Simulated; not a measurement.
# ZrK2B2O5, r2SCAN: a self-consistent calculation at fixed positions

Program: an electronic-structure code (development build), plane waves with its own PAW datasets. The cell is a crystal's, with a point defect. It was generated, and needn't be a real material.

## Input

Lengths are in Å, energies in eV and positions fractional. Keys for the starting density, mixing and convergence are left out.

```yaml
crystal:
  lattice:
    - [2.540292, 4.574605, -0.008793]
    - [-2.613651, 4.616959, -0.114171]
    - [0.140929, -3.142324, 6.087629]
  atoms:
    - { symbol: Zr, position: [0.991904, 0.99513, 0.979886] }
    - { symbol: K, position: [0.220007, 0.201363, 0.664438] }
    - { symbol: K, position: [0.820728, 0.799274, 0.409111] }
    - { symbol: B, position: [0.393733, 0.430695, 0.218862] }
    - { symbol: B, position: [0.611813, 0.591931, 0.804196] }
    - { symbol: O, position: [0.243749, 0.264346, 0.208359] }
    - { symbol: O, position: [0.691007, 0.279213, 0.199545] }
    - { symbol: O, position: [0.251778, 0.737399, 0.213853] }
    - { symbol: O, position: [0.279782, 0.73439, 0.770807] }
    - { symbol: O, position: [0.752001, 0.280007, 0.773363] }
kpoints:
  mp_grid: { grid: [4, 4, 3], shift: [0.0, 0.0, 0.5] }
magnetization:
  spin_polarized: false
scf:
  occupations: { method: fermi_dirac, width: 0.0233 }
  lower_state_search: "off"
hamiltonian:
  pseudopotentials: { kind: paw }
  xc: r2scan
total_charge: -1
basis:
  ecutwfc: 500
```

## Result

- Free energy: -10437.4803 eV per cell, -1043.7480 eV per atom (its zero depends on the PAW datasets)
- Energy extrapolated to zero smearing: -10437.4744 eV per cell
- Valence electrons: 67
- k-points at the start of the run: 26
- Spin: not polarised

Electrons near each atom are the smooth valence density's integral over a sphere (radii in Å: Zr 1.40, K 1.40, B 1.15, O 0.95). The spheres may overlap, only waves up to 11 Å⁻¹ are summed, and the values aren't ionic charges.

| Atom | Electrons |
|---|---|
| Zr 1 | 10.34 |
| K 2 | 7.93 |
| K 3 | 7.92 |
| B 4 | 5.13 |
| B 5 | 4.09 |
| O 6 | 5.88 |
| O 7 | 5.95 |
| O 8 | 5.91 |
| O 9 | 5.91 |
| O 10 | 5.95 |

Long-wave Fourier components of the smooth valence density, as its integral over the cell times exp(-iG·r), in electrons:

| h k l | d, Å | Re | Im |
|---|---|---|---|
| 0 0 1 | 6.042 | 6.83 | -1.58 |
| 1 1 -1 | 4.481 | 6.80 | -5.20 |
| 1 0 0 | 4.356 | 6.59 | -5.30 |
| 0 1 0 | 4.340 | 5.43 | -4.35 |
| 0 1 -1 | 4.125 | 1.98 | -5.33 |
| 1 1 0 | 4.056 | 14.0 | 1.79 |
| 1 0 -1 | 3.970 | 2.99 | -3.16 |
| 1 1 -2 | 3.269 | -3.75 | 1.10 |
| 1 0 1 | 3.215 | 2.92 | -0.49 |
| 0 1 1 | 3.128 | 3.91 | -1.26 |
| 0 0 2 | 3.021 | -17.4 | -2.58 |
| 0 1 -2 | 2.896 | 21.3 | 5.75 |
| 1 1 1 | 2.811 | 21.0 | 1.92 |
| 1 0 -2 | 2.785 | 19.4 | 5.64 |

This state isn't known to be the ground state.
